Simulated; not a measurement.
# Rb2SeBr6, r2SCAN: a self-consistent calculation at fixed positions

Program: an electronic-structure code (development build), plane waves with its own PAW datasets. The cell is a known structure type with other elements put in, at an estimated volume. It was generated, and needn't be a real material.

## Input

Lengths are in Å, energies in eV and positions fractional. Keys for the starting density, mixing and convergence are left out.

```yaml
crystal:
  lattice:
    - [0.0, 5.291671, 5.291671]
    - [5.291671, 0.0, 5.291671]
    - [5.291671, 5.291671, 0.0]
  atoms:
    - { symbol: Rb, position: [0.25, 0.25, 0.25] }
    - { symbol: Rb, position: [0.75, 0.75, 0.75] }
    - { symbol: Se, position: [0.0, 0.0, 0.0] }
    - { symbol: Br, position: [0.755, 0.245, 0.245] }
    - { symbol: Br, position: [0.245, 0.755, 0.245] }
    - { symbol: Br, position: [0.245, 0.755, 0.755] }
    - { symbol: Br, position: [0.755, 0.245, 0.755] }
    - { symbol: Br, position: [0.245, 0.245, 0.755] }
    - { symbol: Br, position: [0.755, 0.755, 0.245] }
kpoints:
  mp_grid: { grid: [3, 3, 3], shift: [0.0, 0.0, 0.0] }
magnetization:
  spin_polarized: false
scf:
  occupations: { method: methfessel_paxton, width: 0.2239 }
  lower_state_search: "off"
hamiltonian:
  pseudopotentials: { kind: paw }
  xc: r2scan
basis:
  ecutwfc: 500
```

## Result

- Free energy: -28800.6997 eV per cell, -3200.0777 eV per atom (its zero depends on the PAW datasets)
- Energy extrapolated to zero smearing: -28800.6997 eV per cell
- Valence electrons: 76
- k-points at the start of the run: 4
- Spin: not polarised

Electrons near each atom are the smooth valence density's integral over a sphere (radii in Å: Rb 1.40, Se 1.40, Br 1.40). The spheres may overlap, only waves up to 11 Å⁻¹ are summed, and the values aren't ionic charges.

| Atom | Electrons |
|---|---|
| Rb 1 | 7.42 |
| Rb 2 | 7.42 |
| Se 3 | 14.70 |
| Br 4 | 6.05 |
| Br 5 | 6.05 |
| Br 6 | 6.05 |
| Br 7 | 6.05 |
| Br 8 | 6.05 |
| Br 9 | 6.05 |

Long-wave Fourier components of the smooth valence density, as its integral over the cell times exp(-iG·r), in electrons:

| h k l | d, Å | Re | Im |
|---|---|---|---|
| 0 0 1 | 6.110 | 15.2 | 0.00 |
| 0 1 0 | 6.110 | 15.2 | 0.00 |
| 1 0 0 | 6.110 | 15.2 | 0.00 |
| 1 1 1 | 6.110 | 15.2 | 0.00 |
| 0 1 1 | 5.292 | 10.9 | 0.00 |
| 1 0 1 | 5.292 | 10.9 | 0.00 |
| 1 1 0 | 5.292 | 10.9 | 0.00 |
| 1 1 2 | 3.742 | 14.4 | 0.00 |
| 1 -1 0 | 3.742 | 14.4 | 0.00 |
| 0 1 -1 | 3.742 | 14.4 | 0.00 |
| 1 0 -1 | 3.742 | 14.4 | 0.00 |
| 1 2 1 | 3.742 | 14.4 | 0.00 |
| 2 1 1 | 3.742 | 14.4 | 0.00 |
| 0 2 1 | 3.191 | 10.9 | 0.00 |

This state isn't known to be the ground state.
